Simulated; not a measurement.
# Cl4Bi2Ag2S, PBEsol: a self-consistent calculation at fixed positions

Program: an electronic-structure code (development build), plane waves with its own PAW datasets. The cell is a crystal's, with a point defect. It was generated, and needn't be a real material.

## Input

Lengths are in Å, energies in eV and positions fractional. Keys for the starting density, mixing and convergence are left out.

```yaml
crystal:
  lattice:
    - [3.902557, -0.024965, -0.008476]
    - [1.994382, -6.716357, -0.011417]
    - [0.018835, -0.00924, -8.66682]
  atoms:
    - { symbol: Cl, position: [0.340713, 0.331691, 0.456376] }
    - { symbol: Cl, position: [0.618604, 0.708914, 0.945333] }
    - { symbol: Cl, position: [0.649434, 0.710234, 0.546236] }
    - { symbol: Cl, position: [0.34516, 0.299142, 0.04747] }
    - { symbol: Bi, position: [0.301544, 0.433663, 0.769379] }
    - { symbol: Bi, position: [0.745678, 0.568033, 0.232791] }
    - { symbol: Ag, position: [0.975786, 5.0e-06, 0.499441] }
    - { symbol: Ag, position: [0.004116, 0.974098, 0.992843] }
    - { symbol: S, position: [0.928885, 0.178183, 0.731838] }
kpoints:
  mp_grid: { grid: [5, 3, 2], shift: [0.0, 0.5, 0.5] }
magnetization:
  spin_polarized: false
scf:
  occupations: { method: cold, width: 0.0844 }
  lower_state_search: "off"
hamiltonian:
  pseudopotentials: { kind: paw }
  xc: pbesol
basis:
  ecutwfc: 420
```

## Result

- Free energy: -44659.5134 eV per cell, -4962.1682 eV per atom (its zero depends on the PAW datasets)
- Energy extrapolated to zero smearing: -44659.5134 eV per cell
- Valence electrons: 102
- k-points at the start of the run: 15
- Spin: not polarised

Electrons near each atom are the smooth valence density's integral over a sphere (radii in Å: Cl 1.28, Bi 1.40, Ag 1.40, S 1.32). The spheres may overlap, only waves up to 11 Å⁻¹ are summed, and the values aren't ionic charges.

| Atom | Electrons |
|---|---|
| Cl 1 | 6.16 |
| Cl 2 | 6.22 |
| Cl 3 | 6.15 |
| Cl 4 | 6.20 |
| Bi 5 | 12.70 |
| Bi 6 | 12.57 |
| Ag 7 | 17.93 |
| Ag 8 | 17.88 |
| S 9 | 5.38 |

Long-wave Fourier components of the smooth valence density, as its integral over the cell times exp(-iG·r), in electrons:

| h k l | d, Å | Re | Im |
|---|---|---|---|
| 0 0 1 | 8.667 | 2.23 | 6.46 |
| 0 1 0 | 6.704 | 5.39 | -0.95 |
| 0 1 1 | 5.308 | 5.46 | 5.68 |
| 0 1 -1 | 5.297 | -9.17 | -0.52 |
| 0 0 2 | 4.333 | 22.7 | 1.05 |
| 1 1 0 | 3.760 | 17.0 | 2.81 |
| 1 0 0 | 3.734 | 17.7 | 2.96 |
| 0 1 2 | 3.643 | 38.9 | 5.50 |
| 0 1 -2 | 3.636 | 38.4 | 4.88 |
| 1 1 1 | 3.455 | -11.5 | 4.99 |
| 1 1 -1 | 3.443 | 10.3 | -6.10 |
| 1 0 1 | 3.434 | 10.8 | -2.69 |
| 1 0 -1 | 3.425 | -13.0 | -3.59 |
| 0 2 0 | 3.352 | 23.6 | 3.63 |

This state isn't known to be the ground state.
